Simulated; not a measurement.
# Si2Pt6, a composed functional: a self-consistent calculation at fixed positions

Program: an electronic-structure code (development build), plane waves with its own PAW datasets. The cell is a known structure type with other elements put in, at an estimated volume. It was generated, and needn't be a real material.

## Input

Lengths are in Å, energies in eV and positions fractional. Keys for the starting density, mixing and convergence are left out.

```yaml
crystal:
  lattice:
    - [4.948966, 0.0, 0.0]
    - [0.0, 4.948966, 0.0]
    - [0.0, 0.0, 4.948966]
  atoms:
    - { symbol: Si, position: [0.0, 0.0, 0.0] }
    - { symbol: Si, position: [0.5, 0.5, 0.5] }
    - { symbol: Pt, position: [0.25, 0.0, 0.5] }
    - { symbol: Pt, position: [0.5, 0.75, 0.0] }
    - { symbol: Pt, position: [0.75, 0.0, 0.5] }
    - { symbol: Pt, position: [0.5, 0.25, 0.0] }
    - { symbol: Pt, position: [0.0, 0.5, 0.75] }
    - { symbol: Pt, position: [0.0, 0.5, 0.25] }
kpoints:
  mp_grid: { grid: [4, 4, 4], shift: [0.5, 0.5, 0.5] }
magnetization:
  spin_polarized: false
scf:
  occupations: { method: cold, width: 0.0966 }
  lower_state_search: "off"
hamiltonian:
  pseudopotentials: { kind: paw }
  xc: { exchange: r2scan, correlation: pbesol }
basis:
  ecutwfc: 500
```

## Result

- Free energy: -76583.2971 eV per cell, -9572.9121 eV per atom (its zero depends on the PAW datasets)
- Energy extrapolated to zero smearing: -76583.3007 eV per cell
- Valence electrons: 116
- k-points at the start of the run: 4
- Spin: not polarised

Electrons near each atom are the smooth valence density's integral over a sphere (radii in Å: Si 1.40, Pt 1.40). The spheres may overlap, only waves up to 11 Å⁻¹ are summed, and the values aren't ionic charges.

| Atom | Electrons |
|---|---|
| Si 1 | 3.25 |
| Si 2 | 3.25 |
| Pt 3 | 17.20 |
| Pt 4 | 17.20 |
| Pt 5 | 17.20 |
| Pt 6 | 17.20 |
| Pt 7 | 17.20 |
| Pt 8 | 17.20 |

Long-wave Fourier components of the smooth valence density, as the integral over the cell of the density times exp(-iG·r), in electrons:

| h k l | d, Å | Re | Im |
|---|---|---|---|
| 0 1 1 | 3.499 | -21.8 | 0.00 |
| 0 1 -1 | 3.499 | -21.8 | 0.00 |
| 1 0 1 | 3.499 | -21.8 | 0.00 |
| 1 0 -1 | 3.499 | -21.8 | 0.00 |
| 1 1 0 | 3.499 | -21.8 | 0.00 |
| 1 -1 0 | 3.499 | -21.8 | 0.00 |
| 0 0 2 | 2.474 | 18.5 | 0.00 |
| 0 2 0 | 2.474 | 18.5 | 0.00 |
| 2 0 0 | 2.474 | 18.5 | 0.00 |
| 0 1 2 | 2.213 | 30.3 | 0.00 |
| 0 1 -2 | 2.213 | 30.3 | 0.00 |
| 0 2 1 | 2.213 | -30.3 | 0.00 |
| 0 2 -1 | 2.213 | -30.3 | 0.00 |
| 1 0 2 | 2.213 | -30.3 | 0.00 |

This state isn't known to be the ground state.
